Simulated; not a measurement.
# Ir3LaGe2, PBE: a self-consistent calculation at fixed positions

Program: an electronic-structure code (development build), plane waves with its own PAW datasets. The cell is a known structure type with other elements put in, at an estimated volume. It was generated, and needn't be a real material.

## Input

Lengths are in Å, energies in eV and positions fractional. Keys for the starting density, mixing and convergence are left out.

```yaml
crystal:
  lattice:
    - [5.531344, 0.0, 0.0]
    - [-2.765672, 4.790288, 0.0]
    - [0.0, 0.0, 3.866418]
  atoms:
    - { symbol: Ir, position: [0.5, 0.0, 0.5] }
    - { symbol: Ir, position: [0.5, 0.5, 0.5] }
    - { symbol: Ir, position: [0.0, 0.5, 0.5] }
    - { symbol: La, position: [0.0, 0.0, 0.0] }
    - { symbol: Ge, position: [0.3333, 0.6667, 0.0] }
    - { symbol: Ge, position: [0.6666, 0.3333, 0.0] }
kpoints:
  mp_grid: { grid: [4, 4, 5], shift: [0.0, 0.0, 0.5] }
magnetization:
  spin_polarized: false
scf:
  occupations: { method: fermi_dirac, width: 0.0106 }
  lower_state_search: "off"
hamiltonian:
  pseudopotentials: { kind: paw }
  xc: pbe
basis:
  ecutwfc: 420
```

## Result

- Free energy: -50649.5384 eV per cell, -8441.5897 eV per atom (its zero depends on the PAW datasets)
- Energy extrapolated to zero smearing: -50649.5379 eV per cell
- Valence electrons: 90
- k-points at the start of the run: 21
- Spin: not polarised

Electrons near each atom are the smooth valence density's integral over a sphere (radii in Å: Ir 1.40, La 1.40, Ge 1.40). The spheres may overlap, only waves up to 11 Å⁻¹ are summed, and the values aren't ionic charges.

| Atom | Electrons |
|---|---|
| Ir 1 | 16.23 |
| Ir 2 | 16.23 |
| Ir 3 | 16.23 |
| La 4 | 8.24 |
| Ge 5 | 13.60 |
| Ge 6 | 13.60 |

Long-wave Fourier components of the smooth valence density, as its integral over the cell times exp(-iG·r), in electrons:

| h k l | d, Å | Re | Im |
|---|---|---|---|
| 0 1 0 | 4.790 | -18.3 | 0.00 |
| 1 0 0 | 4.790 | -18.3 | 0.00 |
| 1 -1 0 | 4.790 | -18.3 | 0.00 |
| 0 0 1 | 3.866 | -9.04 | 0.00 |
| 0 1 1 | 3.009 | 4.29 | 0.00 |
| 0 1 -1 | 3.009 | 4.29 | 0.00 |
| 1 0 1 | 3.009 | 4.29 | 0.00 |
| 1 0 -1 | 3.009 | 4.29 | 0.00 |
| 1 -1 1 | 3.009 | 4.29 | 0.00 |
| 1 -1 -1 | 3.009 | 4.29 | 0.00 |
| 1 1 0 | 2.766 | 12.5 | 0.01 |
| 1 -2 0 | 2.766 | 12.5 | 0.01 |
| 2 -1 0 | 2.766 | 12.5 | 0.01 |
| 0 2 0 | 2.395 | 16.8 | 0.00 |

This state isn't known to be the ground state.
